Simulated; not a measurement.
# Si2Ir2Ho, PBE +U: a self-consistent calculation at fixed positions

Program: an electronic-structure code (development build), plane waves with its own PAW datasets. The cell matches entry 1539465 of the Crystallography Open Database, at 0.970 times its volume per atom.

## Input

Lengths are in Å, energies in eV and positions fractional. Keys for the starting density, mixing and convergence are left out.

```yaml
crystal:
  lattice:
    - [-2.00073058, 2.00073058, 4.8048223]
    - [2.00073058, -2.00073058, 4.8048223]
    - [2.00073058, 2.00073058, -4.8048223]
  atoms:
    - { symbol: Si, position: [0.375, 0.375, 0.0] }
    - { symbol: Si, position: [0.625, 0.625, 0.0] }
    - { symbol: Ir, position: [0.75, 0.25, 0.5] }
    - { symbol: Ir, position: [0.25, 0.75, 0.5] }
    - { symbol: Ho, position: [0.0, 0.0, 0.0] }
kpoints:
  mp_grid: { grid: [5, 5, 6], shift: [0.5, 0.5, 0.5] }
magnetization:
  spin_polarized: true
scf:
  occupations: { method: gaussian, width: 0.0126 }
hamiltonian:
  pseudopotentials: { kind: paw }
  xc: pbe
  hubbard:
    projectors: all-electron-ortho-atomic
    sites: [{ species: Ir, l: d, u: 1.54, j: 0.73 }]
basis:
  ecutwfc: 420
```

## Result

- Free energy: -36465.1168 eV per cell, -7293.0234 eV per atom (its zero depends on the PAW datasets)
- Energy extrapolated to zero smearing: -36465.1166 eV per cell
- Valence electrons: 63
- k-points at the start of the run: 45
- Spin: collinear
- Total spin moment of the cell: about 3.5 μB

Electrons near each atom are the smooth valence density's integral over a sphere (radii in Å: Si 1.40, Ir 1.40, Ho 1.40). The spheres may overlap, only waves up to 11 Å⁻¹ are summed, and the values aren't ionic charges. The spin moments are the program's own, from other spheres that don't overlap.

| Atom | Electrons | Spin moment, μB |
|---|---|---|
| Si 1 | 4.37 | -0.01 |
| Si 2 | 4.37 | -0.01 |
| Ir 3 | 16.51 | -0.01 |
| Ir 4 | 16.51 | -0.01 |
| Ho 5 | 18.96 | 3.60 |

Long-wave Fourier components of the smooth valence density, as its integral over the cell times exp(-iG·r), in electrons:

| h k l | d, Å | Re | Im |
|---|---|---|---|
| 1 1 -1 | 4.805 | -10.1 | 0.00 |
| 0 1 0 | 3.694 | 12.9 | 0.00 |
| 0 1 -1 | 3.694 | 12.9 | 0.00 |
| 1 0 0 | 3.694 | 12.9 | 0.00 |
| 1 0 -1 | 3.694 | 12.9 | 0.00 |
| 0 0 1 | 2.829 | -4.06 | 0.00 |
| 1 -1 0 | 2.829 | -4.08 | 0.00 |
| 2 1 -2 | 2.501 | 12.5 | 0.00 |
| 1 2 -2 | 2.501 | 12.5 | 0.00 |
| 1 2 -1 | 2.501 | 12.5 | 0.00 |
| 2 1 -1 | 2.501 | 12.5 | 0.00 |
| 2 0 -1 | 2.438 | 27.0 | 0.00 |
| 0 2 -1 | 2.438 | 27.0 | 0.00 |
| 1 1 0 | 2.438 | 27.0 | 0.00 |

This state isn't known to be the ground state. An open f shell has many self-consistent states, and a run often ends in a higher one.
